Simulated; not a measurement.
# O8As2Tb2, r2SCAN: a self-consistent calculation at fixed positions

Program: an electronic-structure code (development build), plane waves with its own PAW datasets. The cell is strained, with displaced atoms. It was generated, and needn't be a real material.

## Input

Lengths are in Å, energies in eV and positions fractional. Keys for the starting density, mixing and convergence are left out.

```yaml
crystal:
  lattice:
    - [-3.62285, 3.61939, 3.230441]
    - [3.62088, -3.619221, 3.228042]
    - [3.625065, 3.621435, -3.230251]
  atoms:
    - { symbol: O, position: [0.4973, 0.306749, 0.162284] }
    - { symbol: O, position: [0.082142, 0.422739, 0.322813] }
    - { symbol: O, position: [0.162647, 0.333067, 0.849296] }
    - { symbol: O, position: [0.071589, 0.766877, 0.657687] }
    - { symbol: O, position: [0.250271, 0.923963, 0.307885] }
    - { symbol: O, position: [0.662472, 0.494941, 0.820418] }
    - { symbol: O, position: [0.618754, 0.971379, 0.702168] }
    - { symbol: O, position: [0.67121, 0.868353, 0.173616] }
    - { symbol: As, position: [0.474623, 0.491503, 0.96876] }
    - { symbol: As, position: [0.228923, 0.714961, 0.490621] }
    - { symbol: Tb, position: [0.973194, 0.045339, 0.996332] }
    - { symbol: Tb, position: [0.733719, 0.226062, 0.502069] }
kpoints:
  mp_grid: { grid: [4, 4, 4], shift: [0.0, 0.0, 0.0] }
magnetization:
  spin_polarized: false
scf:
  occupations: { method: methfessel_paxton, width: 0.2807 }
hamiltonian:
  pseudopotentials: { kind: paw }
  xc: r2scan
basis:
  ecutwfc: 500
```

## Result

- Free energy: -34184.4665 eV per cell, -2848.7055 eV per atom (its zero depends on the PAW datasets)
- Energy extrapolated to zero smearing: -34184.4666 eV per cell
- Valence electrons: 116
- k-points at the start of the run: 36
- Spin: not polarised

Electrons near each atom are the smooth valence density's integral over a sphere (radii in Å: O 0.95, As 1.40, Tb 1.40). The spheres may overlap, only waves up to 11 Å⁻¹ are summed, and the values aren't ionic charges.

| Atom | Electrons |
|---|---|
| O 1 | 5.67 |
| O 2 | 6.25 |
| O 3 | 6.10 |
| O 4 | 5.83 |
| O 5 | 5.65 |
| O 6 | 5.84 |
| O 7 | 5.77 |
| O 8 | 5.73 |
| As 9 | 16.97 |
| As 10 | 17.23 |
| Tb 11 | 16.79 |
| Tb 12 | 16.69 |

Long-wave Fourier components of the smooth valence density, as its integral over the cell times exp(-iG·r), in electrons:

| h k l | d, Å | Re | Im |
|---|---|---|---|
| 0 0 1 | 5.123 | 1.81 | 1.78 |
| 1 -1 0 | 5.120 | -3.07 | 8.64 |
| 1 0 -1 | 4.823 | 1.55 | 1.88 |
| 1 0 0 | 4.820 | 0.28 | 1.30 |
| 0 1 0 | 4.820 | 1.53 | -7.31 |
| 0 1 -1 | 4.820 | -0.82 | -3.39 |
| 1 -1 -1 | 3.623 | 54.0 | 2.63 |
| 1 -1 1 | 3.620 | 54.0 | 11.1 |
| 1 1 -1 | 3.229 | -0.01 | -9.75 |
| 1 0 -2 | 2.897 | -5.20 | -2.62 |
| 2 -1 -1 | 2.896 | -8.89 | -0.29 |
| 0 1 1 | 2.896 | -2.79 | -11.4 |
| 0 1 -2 | 2.896 | -6.67 | 6.64 |
| 1 0 1 | 2.895 | -8.99 | 3.00 |

This state isn't known to be the ground state.
